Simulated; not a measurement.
# Cs2InNaF6, PBE: a self-consistent calculation at fixed positions

Program: an electronic-structure code (development build), plane waves with its own PAW datasets. The cell is a slab in vacuum. It was generated, and needn't be a real material.

## Input

Lengths are in Å, energies in eV and positions fractional. Keys for the starting density, mixing and convergence are left out.

```yaml
crystal:
  lattice:
    - [6.190543, 0.0, 0.0]
    - [0.085748, 6.42036, 0.0]
    - [0.0, 0.0, 17.161412]
  atoms:
    - { symbol: Cs, position: [0.12314, 0.429009, 0.064372] }
    - { symbol: Cs, position: [0.620071, 0.914301, 0.060479] }
    - { symbol: In, position: [0.634631, 0.345839, 0.216345] }
    - { symbol: Na, position: [0.145302, 0.883358, 0.219867] }
    - { symbol: F, position: [0.362362, 0.590108, 0.192215] }
    - { symbol: F, position: [0.154733, 0.916713, 0.067948] }
    - { symbol: F, position: [0.868172, 0.159354, 0.200006] }
    - { symbol: F, position: [0.592717, 0.431304, 0.090458] }
    - { symbol: F, position: [0.856179, 0.624219, 0.185541] }
    - { symbol: F, position: [0.366002, 0.183419, 0.191435] }
kpoints:
  mp_grid: { grid: [3, 3, 1], shift: [0.0, 0.0, 0.0] }
magnetization:
  spin_polarized: false
scf:
  occupations: { method: fermi_dirac }
  lower_state_search: "off"
hamiltonian:
  pseudopotentials: { kind: paw }
  xc: pbe
basis:
  ecutwfc: 420
```

## Result

- Free energy: -23282.3827 eV per cell, -2328.2383 eV per atom (its zero depends on the PAW datasets)
- Energy extrapolated to zero smearing: -23282.3789 eV per cell
- Valence electrons: 82
- k-points at the start of the run: 5
- Spin: not polarised

Electrons near each atom are the smooth valence density's integral over a sphere (radii in Å: Cs 1.40, In 1.40, Na 1.40, F 0.96). The spheres may overlap, only waves up to 11 Å⁻¹ are summed, and the values aren't ionic charges.

| Atom | Electrons |
|---|---|
| Cs 1 | 6.69 |
| Cs 2 | 6.68 |
| In 3 | 11.56 |
| Na 4 | 8.19 |
| F 5 | 6.63 |
| F 6 | 6.64 |
| F 7 | 6.72 |
| F 8 | 6.67 |
| F 9 | 6.63 |
| F 10 | 6.68 |

Long-wave Fourier components of the smooth valence density, as its integral over the cell times exp(-iG·r), in electrons:

| h k l | d, Å | Re | Im |
|---|---|---|---|
| 0 0 1 | 17.161 | 42.6 | -60.5 |
| 0 0 2 | 8.581 | -20.8 | -49.0 |
| 0 1 0 | 6.420 | -4.96 | -5.83 |
| 1 0 0 | 6.190 | -4.22 | -0.32 |
| 0 1 1 | 6.013 | -8.60 | 4.63 |
| 0 1 -1 | 6.013 | 4.67 | -5.45 |
| 1 0 1 | 5.823 | -0.87 | 1.96 |
| 1 0 -1 | 5.823 | -3.17 | -5.18 |
| 0 0 3 | 5.721 | -28.3 | 2.54 |
| 0 1 2 | 5.141 | 0.97 | 12.2 |
| 0 1 -2 | 5.141 | 6.63 | 2.34 |
| 1 0 2 | 5.020 | 1.48 | 0.03 |
| 1 0 -2 | 5.020 | 1.94 | -6.59 |
| 1 1 0 | 4.486 | 18.9 | 0.80 |

This state isn't known to be the ground state.
